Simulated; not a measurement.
# RhLiO2, r2SCAN0: a self-consistent calculation at fixed positions

Program: an electronic-structure code (development build), plane waves with its own PAW datasets. The cell matches entry 1008161 of the Crystallography Open Database, at 0.992 times its volume per atom.

## Input

Lengths are in Å, energies in eV and positions fractional. Keys for the starting density, mixing and convergence are left out.

```yaml
crystal:
  lattice:
    - [3.011508, 0.0, 0.0]
    - [-1.505754, 2.608046, 0.0]
    - [-1.505754, 0.869349, 4.753266]
  atoms:
    - { symbol: Rh, position: [0.0, 0.0, 0.0], spin: 1.0 }
    - { symbol: Li, position: [0.5, 0.5, 0.5] }
    - { symbol: O, position: [0.25, 0.75, 0.75] }
    - { symbol: O, position: [0.75, 0.25, 0.25] }
kpoints:
  mp_grid: { grid: [4, 4, 2], shift: [0, 0, 0] }
magnetization:
  spin_polarized: true
scf:
  occupations: { method: fermi_dirac }
hamiltonian:
  pseudopotentials: { kind: paw }
  xc: r2scan0
basis:
  ecutwfc: 500
```

## Result

The hybrid ran on the mesh above. Its free energy and density were then corrected to a 7×7×4 mesh, by adding the change that an r2SCAN run showed between the two meshes.

- Free energy: -7755.8315 eV per cell, -1938.9579 eV per atom (its zero depends on the PAW datasets)
- Valence electrons: 32
- k-points at the start of the run: 14
- Spin: collinear, with every site's spin moment under 0.01 μB

Electrons near each atom are the smooth valence density's integral over a sphere (radii in Å: Rh 1.40, Li 1.40, O 0.95). The spheres may overlap, only waves up to 11 Å⁻¹ are summed, and the values aren't ionic charges.

| Atom | Electrons |
|---|---|
| Rh 1 | 16.39 |
| Li 2 | 3.34 |
| O 3 | 5.71 |
| O 4 | 5.71 |

Long-wave Fourier components of the smooth valence density, as its integral over the cell times exp(-iG·r), in electrons:

| h k l | d, Å | Re | Im |
|---|---|---|---|
| 0 0 1 | 4.753 | 11.4 | 0.00 |
| 0 1 0 | 2.566 | 7.48 | 0.00 |
| 1 0 0 | 2.566 | 7.48 | 0.00 |
| 1 -1 -1 | 2.566 | 7.48 | 0.00 |
| 0 1 1 | 2.449 | 2.75 | 0.00 |
| 1 0 -1 | 2.449 | 2.75 | 0.00 |
| 1 -1 0 | 2.449 | 2.75 | 0.00 |
| 0 0 2 | 2.377 | 2.72 | 0.00 |
| 0 1 -1 | 2.105 | 15.1 | 0.00 |
| 1 0 1 | 2.105 | 15.1 | 0.00 |
| 1 -1 -2 | 2.105 | 15.2 | 0.00 |
| 0 1 2 | 1.925 | 4.91 | 0.00 |
| 1 0 -2 | 1.925 | 4.91 | 0.00 |
| 1 -1 1 | 1.925 | 4.91 | 0.00 |

This state isn't known to be the ground state.
